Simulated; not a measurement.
# Cu3O4, a composed functional: a self-consistent calculation at fixed positions

Program: an electronic-structure code (development build), plane waves with its own PAW datasets. The cell is a crystal's, with a point defect. It was generated, and needn't be a real material.

## Input

Lengths are in Å, energies in eV and positions fractional. Keys for the starting density, mixing and convergence are left out.

```yaml
crystal:
  lattice:
    - [2.265112, 5.18235, -0.221271]
    - [2.359243, -1.770388, 0.071071]
    - [-1.460026, -1.50166, -5.001133]
  atoms:
    - { symbol: Cu, position: [0.289725, 0.268679, 0.008427] }
    - { symbol: Cu, position: [0.738001, 0.764109, 0.007932] }
    - { symbol: Cu, position: [0.723339, 0.246527, 0.497383] }
    - { symbol: O, position: [0.032765, 0.705308, 0.738671] }
    - { symbol: O, position: [0.627279, 0.262773, 0.751381] }
    - { symbol: O, position: [0.380238, 0.764737, 0.238734] }
    - { symbol: O, position: [0.919147, 0.371838, 0.297455] }
kpoints:
  mp_grid: { grid: [4, 6, 4], shift: [0.5, 0.0, 0.0] }
magnetization:
  spin_polarized: false
scf:
  occupations: { method: fermi_dirac }
  lower_state_search: "off"
hamiltonian:
  pseudopotentials: { kind: paw }
  xc: { exchange: r2scan, correlation: pbe }
total_charge: -1
basis:
  ecutwfc: 500
```

## Result

- Free energy: -22148.7596 eV per cell, -3164.1085 eV per atom (its zero depends on the PAW datasets)
- Energy extrapolated to zero smearing: -22148.6848 eV per cell
- Valence electrons: 82
- k-points at the start of the run: 48
- Spin: not polarised

Electrons near each atom are the smooth valence density's integral over a sphere (radii in Å: Cu 1.40, O 0.95). The spheres may overlap, only waves up to 11 Å⁻¹ are summed, and the values aren't ionic charges.

| Atom | Electrons |
|---|---|
| Cu 1 | 19.17 |
| Cu 2 | 18.95 |
| Cu 3 | 20.08 |
| O 4 | 5.60 |
| O 5 | 5.88 |
| O 6 | 5.73 |
| O 7 | 5.64 |

Long-wave Fourier components of the smooth valence density, as its integral over the cell times exp(-iG·r), in electrons:

| h k l | d, Å | Re | Im |
|---|---|---|---|
| 1 0 0 | 5.155 | -5.95 | 18.9 |
| 0 0 1 | 5.062 | 15.3 | -1.78 |
| 1 0 -1 | 4.487 | -0.99 | -17.9 |
| 1 0 1 | 3.106 | -7.20 | -13.6 |
| 0 1 0 | 2.835 | -4.24 | -12.9 |
| 1 -1 0 | 2.825 | 1.85 | -4.52 |
| 2 0 -1 | 2.716 | -27.1 | 5.52 |
| 1 0 -2 | 2.675 | -5.57 | 10.5 |
| 0 1 -1 | 2.660 | -1.01 | 13.6 |
| 2 0 0 | 2.578 | -31.8 | 1.75 |
| 0 0 2 | 2.531 | 24.8 | -1.17 |
| 1 -1 -1 | 2.504 | 30.2 | 1.48 |
| 1 -1 1 | 2.432 | 49.2 | 3.24 |
| 0 1 1 | 2.321 | 1.17 | 14.2 |

This state isn't known to be the ground state.
